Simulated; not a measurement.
# S2Sn, r2SCAN: a self-consistent calculation at fixed positions

Program: an electronic-structure code (development build), plane waves with its own PAW datasets. The cell matches entry 7038082 of the Crystallography Open Database, at 0.979 times its volume per atom.

## Input

Lengths are in Å, energies in eV and positions fractional. Keys for the starting density, mixing and convergence are left out.

```yaml
crystal:
  lattice:
    - [3.535563, 0.0, 0.0]
    - [-1.7677815, 3.06188395, 0.0]
    - [0.0, 0.0, 5.27976085]
  atoms:
    - { symbol: S, position: [0.6667, 0.3333, 0.2729] }
    - { symbol: S, position: [0.3333, 0.6667, 0.7271] }
    - { symbol: Sn, position: [0.0, 0.0, 0.0] }
kpoints:
  mp_grid: { grid: [6, 6, 4], shift: [0.0, 0.0, 0.0] }
magnetization:
  spin_polarized: false
scf:
  occupations: { method: fermi_dirac }
  lower_state_search: "off"
hamiltonian:
  pseudopotentials: { kind: paw }
  xc: r2scan
basis:
  ecutwfc: 500
```

## Result

- Free energy: -7851.3046 eV per cell, -2617.1015 eV per atom (its zero depends on the PAW datasets)
- Energy extrapolated to zero smearing: -7851.3045 eV per cell
- Valence electrons: 26
- k-points at the start of the run: 47
- Spin: not polarised

Electrons near each atom are the smooth valence density's integral over a sphere (radii in Å: S 1.32, Sn 1.40). The spheres may overlap, only waves up to 11 Å⁻¹ are summed, and the values aren't ionic charges.

| Atom | Electrons |
|---|---|
| S 1 | 5.46 |
| S 2 | 5.46 |
| Sn 3 | 12.42 |

Long-wave Fourier components of the smooth valence density, as its integral over the cell times exp(-iG·r), in electrons:

| h k l | d, Å | Re | Im |
|---|---|---|---|
| 0 0 1 | 5.280 | 9.96 | 0.00 |
| 1 -1 0 | 3.062 | 5.48 | 0.00 |
| 1 0 0 | 3.062 | 5.49 | 0.00 |
| 0 1 0 | 3.062 | 5.49 | 0.00 |
| 1 -1 1 | 2.649 | 3.90 | 0.00 |
| 1 -1 -1 | 2.649 | 11.1 | 0.00 |
| 1 0 1 | 2.649 | 11.1 | 0.00 |
| 1 0 -1 | 2.649 | 3.90 | 0.00 |
| 0 1 1 | 2.649 | 3.90 | 0.00 |
| 0 1 -1 | 2.649 | 11.1 | 0.00 |
| 0 0 2 | 2.640 | 3.30 | 0.00 |
| 1 -1 2 | 1.999 | 6.31 | 0.00 |
| 1 -1 -2 | 1.999 | 5.77 | 0.00 |
| 0 1 2 | 1.999 | 6.30 | 0.00 |

This state isn't known to be the ground state.
